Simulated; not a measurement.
# Hf2Sn2Ni2, PBE +U: a self-consistent calculation at fixed positions

Program: an electronic-structure code (development build), plane waves with its own PAW datasets. The cell is strained, with displaced atoms. It was generated, and needn't be a real material.

## Input

Lengths are in Å, energies in eV and positions fractional. Keys for the starting density, mixing and convergence are left out.

```yaml
crystal:
  lattice:
    - [-3.030273, 6.016429, 3.006498]
    - [3.016393, -0.020207, 3.033033]
    - [3.014924, 3.009909, -0.018738]
  atoms:
    - { symbol: Hf, position: [0.110883, 0.371026, 0.251005] }
    - { symbol: Hf, position: [0.618545, 0.864065, 0.256875] }
    - { symbol: Sn, position: [0.987093, 0.993734, 0.009528] }
    - { symbol: Sn, position: [0.501232, 0.467998, 0.009306] }
    - { symbol: Ni, position: [0.276298, 0.731376, 0.483793], spin: 2, spin_axis: [-0.71665, -0.69234, 0.08412] }
    - { symbol: Ni, position: [0.732765, 0.248858, 0.492153], spin: 2, spin_axis: [0.8017, -0.41616, 0.42905] }
kpoints:
  mp_grid: { grid: [3, 5, 5], shift: [0.0, 0.0, 0.5] }
magnetization:
  noncollinear: true
  spin_orbit: false
scf:
  occupations: { method: fermi_dirac, width: 0.0553 }
hamiltonian:
  pseudopotentials: { kind: paw }
  xc: pbe
  hubbard:
    projectors: all-electron-ortho-atomic
    sites: [{ species: Ni, l: d, u_eff: 6.57 }]
basis:
  ecutwfc: 420
```

## Result

- Free energy: -55161.4141 eV per cell, -9193.5690 eV per atom (its zero depends on the PAW datasets)
- Energy extrapolated to zero smearing: -55161.4005 eV per cell
- Valence electrons: 116
- k-points at the start of the run: 75
- Spin: spinor wavefunctions
- Total spin moment of the cell: about (0.6, -0.5, 0.4) μB

Electrons near each atom are the smooth valence density's integral over a sphere (radii in Å: Hf 1.40, Sn 1.40, Ni 1.38). The spheres may overlap, only waves up to 11 Å⁻¹ are summed, and the values aren't ionic charges. The spin moments are the program's own, under a smooth weight round each atom that overlaps its neighbours', so an atom can show some of a neighbour's spin and they needn't add up to the total.

| Atom | Electrons | Spin moment (x, y, z), μB |
|---|---|---|
| Hf 1 | 24.29 | 0.00, 0.00, 0.00 |
| Hf 2 | 24.57 | 0.00, 0.00, 0.00 |
| Sn 3 | 12.80 | 0.00, 0.00, 0.00 |
| Sn 4 | 12.74 | 0.00, 0.00, 0.00 |
| Ni 5 | 17.84 | -0.01, 0.01, -0.01 |
| Ni 6 | 17.72 | 0.56, -0.53, 0.41 |

Eigenvalues of the Hubbard occupation matrices (spin and orbital together):

- Ni 5 3d: 0.89 0.89 0.90 0.90 0.91 0.91 0.92 0.92 0.93 0.93
- Ni 6 3d: 0.11 0.94 0.95 0.95 0.95 0.96 0.96 0.96 0.96 0.98

Long-wave Fourier components of the smooth valence density, as the integral over the cell of the density times exp(-iG·r), in electrons:

| h k l | d, Å | Re | Im |
|---|---|---|---|
| 1 0 0 | 6.967 | -3.94 | 2.03 |
| 0 1 0 | 3.667 | -2.04 | -0.90 |
| 1 0 1 | 3.646 | 4.55 | -0.01 |
| 0 1 1 | 3.634 | 2.62 | -1.28 |
| 1 -1 0 | 3.504 | -11.0 | 39.1 |
| 0 0 1 | 3.502 | -11.6 | -41.3 |
| 2 0 0 | 3.484 | -4.86 | -34.6 |
| 1 1 1 | 3.473 | -13.9 | 36.3 |
| 1 1 0 | 3.036 | 8.80 | -0.43 |
| 1 -1 -1 | 3.019 | 7.76 | -6.38 |
| 2 0 1 | 3.014 | 8.29 | -2.94 |
| 1 0 -1 | 2.783 | 4.03 | 0.46 |
| 2 -1 0 | 2.777 | 6.82 | 3.14 |
| 2 1 1 | 2.760 | 3.76 | 1.46 |

This state isn't known to be the ground state.
